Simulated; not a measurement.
# C4Sr2N4, BLYP: a self-consistent calculation at fixed positions

Program: an electronic-structure code (development build), plane waves with its own PAW datasets. The cell is a known structure type with other elements put in, at an estimated volume. It was generated, and needn't be a real material.

## Input

Lengths are in Å, energies in eV and positions fractional. Keys for the starting density, mixing and convergence are left out.

```yaml
crystal:
  lattice:
    - [-2.780298, 2.780298, 3.734841]
    - [2.780298, -2.780298, 3.734841]
    - [2.780298, 2.780298, -3.734841]
  atoms:
    - { symbol: C, position: [0.872, 0.372, 0.244] }
    - { symbol: C, position: [0.372, 0.128, 0.5] }
    - { symbol: C, position: [0.128, 0.628, 0.756] }
    - { symbol: C, position: [0.628, 0.872, 0.5] }
    - { symbol: Sr, position: [0.25, 0.25, 0.0] }
    - { symbol: Sr, position: [0.75, 0.75, 0.0] }
    - { symbol: "N", position: [0.333, 0.833, 0.166] }
    - { symbol: "N", position: [0.833, 0.667, 0.5] }
    - { symbol: "N", position: [0.667, 0.167, 0.834] }
    - { symbol: "N", position: [0.167, 0.333, 0.5] }
kpoints:
  mp_grid: { grid: [4, 4, 5], shift: [0.5, 0.5, 0.5] }
magnetization:
  spin_polarized: false
scf:
  occupations: { method: fermi_dirac }
  lower_state_search: "off"
hamiltonian:
  pseudopotentials: { kind: paw }
  xc: blyp
basis:
  ecutwfc: 420
```

## Result

- Free energy: -9646.1225 eV per cell, -964.6122 eV per atom (its zero depends on the PAW datasets)
- Energy extrapolated to zero smearing: -9646.0709 eV per cell
- Valence electrons: 56
- k-points at the start of the run: 26
- Spin: not polarised

Electrons near each atom are the smooth valence density's integral over a sphere (radii in Å: C 1.06, Sr 1.40, N 1.02). The spheres may overlap, only waves up to 11 Å⁻¹ are summed, and the values aren't ionic charges.

| Atom | Electrons |
|---|---|
| C 1 | 3.92 |
| C 2 | 3.92 |
| C 3 | 3.92 |
| C 4 | 3.92 |
| Sr 5 | 8.14 |
| Sr 6 | 8.14 |
| N 7 | 5.00 |
| N 8 | 4.99 |
| N 9 | 5.00 |
| N 10 | 4.99 |

Long-wave Fourier components of the smooth valence density, as the integral over the cell of the density times exp(-iG·r), in electrons:

| h k l | d, Å | Re | Im |
|---|---|---|---|
| 0 0 1 | 3.932 | 2.68 | 0.00 |
| 1 -1 0 | 3.932 | 2.68 | 0.00 |
| 1 1 -1 | 3.735 | 14.4 | 0.00 |
| 1 -1 1 | 2.780 | 1.58 | 0.00 |
| 1 -1 -1 | 2.780 | 1.58 | 0.00 |
| 0 2 -1 | 2.708 | -14.9 | 0.00 |
| 1 1 0 | 2.708 | -14.9 | 0.00 |
| 1 1 -2 | 2.708 | -14.9 | 0.00 |
| 2 0 -1 | 2.708 | -14.9 | 0.00 |
| 1 0 1 | 2.360 | -3.08 | 0.00 |
| 1 -2 1 | 2.360 | 3.08 | 0.00 |
| 0 1 1 | 2.360 | 3.08 | 0.00 |
| 0 1 -2 | 2.360 | -3.08 | 0.00 |
| 1 0 -2 | 2.360 | 3.08 | 0.00 |

This state isn't known to be the ground state.
